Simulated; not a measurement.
# Cl6AuK2, r2SCAN: a self-consistent calculation at fixed positions

Program: an electronic-structure code (development build), plane waves with its own PAW datasets. The cell is a known structure type with other elements put in, then strained and with its atoms displaced. It was generated, and needn't be a real material.

## Input

Lengths are in Å, energies in eV and positions fractional. Keys for the starting density, mixing and convergence are left out.

```yaml
crystal:
  lattice:
    - [-0.035375, 5.008143, 4.97199]
    - [4.849791, 0.01204, 4.924575]
    - [4.948453, 5.059389, -0.086622]
  atoms:
    - { symbol: Cl, position: [0.756417, 0.254747, 0.240227] }
    - { symbol: Cl, position: [0.250373, 0.761424, 0.254787] }
    - { symbol: Cl, position: [0.244451, 0.763125, 0.755523] }
    - { symbol: Cl, position: [0.738053, 0.229159, 0.74831] }
    - { symbol: Cl, position: [0.217349, 0.252283, 0.748244] }
    - { symbol: Cl, position: [0.730959, 0.75241, 0.258056] }
    - { symbol: Au, position: [0.979049, 0.010721, 0.002782] }
    - { symbol: K, position: [0.246627, 0.25257, 0.22997] }
    - { symbol: K, position: [0.770336, 0.76157, 0.708872] }
kpoints:
  mp_grid: { grid: [3, 3, 3], shift: [0.0, 0.0, 0.0] }
magnetization:
  spin_polarized: false
scf:
  occupations: { method: tetrahedron }
  lower_state_search: "off"
hamiltonian:
  pseudopotentials: { kind: paw }
  xc: r2scan
basis:
  ecutwfc: 500
```

## Result

- Free energy: -22760.1561 eV per cell, -2528.9062 eV per atom (its zero depends on the PAW datasets)
- Valence electrons: 79
- k-points at the start of the run: 14
- Spin: not polarised

Electrons near each atom are the smooth valence density's integral over a sphere (radii in Å: Cl 1.28, Au 1.40, K 1.40). The spheres may overlap, only waves up to 11 Å⁻¹ are summed, and the values aren't ionic charges.

| Atom | Electrons |
|---|---|
| Cl 1 | 6.18 |
| Cl 2 | 6.12 |
| Cl 3 | 6.15 |
| Cl 4 | 6.15 |
| Cl 5 | 6.17 |
| Cl 6 | 6.13 |
| Au 7 | 17.75 |
| K 8 | 7.78 |
| K 9 | 7.79 |

Long-wave Fourier components of the smooth valence density, as its integral over the cell times exp(-iG·r), in electrons:

| h k l | d, Å | Re | Im |
|---|---|---|---|
| 0 0 1 | 5.840 | 15.3 | -0.46 |
| 1 0 0 | 5.761 | 17.7 | 2.12 |
| 1 1 1 | 5.705 | 15.1 | 0.70 |
| 0 1 0 | 5.686 | 18.1 | -1.05 |
| 1 0 1 | 5.027 | 12.5 | 1.22 |
| 1 1 0 | 4.990 | 12.7 | 0.81 |
| 0 1 1 | 4.915 | 12.6 | -3.05 |
| 0 1 -1 | 3.555 | 15.5 | -4.31 |
| 1 0 -1 | 3.550 | 15.5 | -1.84 |
| 1 1 2 | 3.537 | 15.4 | 4.40 |
| 2 1 1 | 3.528 | 16.1 | -0.82 |
| 1 -1 0 | 3.493 | 15.4 | 3.43 |
| 1 2 1 | 3.455 | 15.5 | 0.89 |
| 1 0 2 | 3.048 | 12.5 | 1.25 |

This state isn't known to be the ground state.
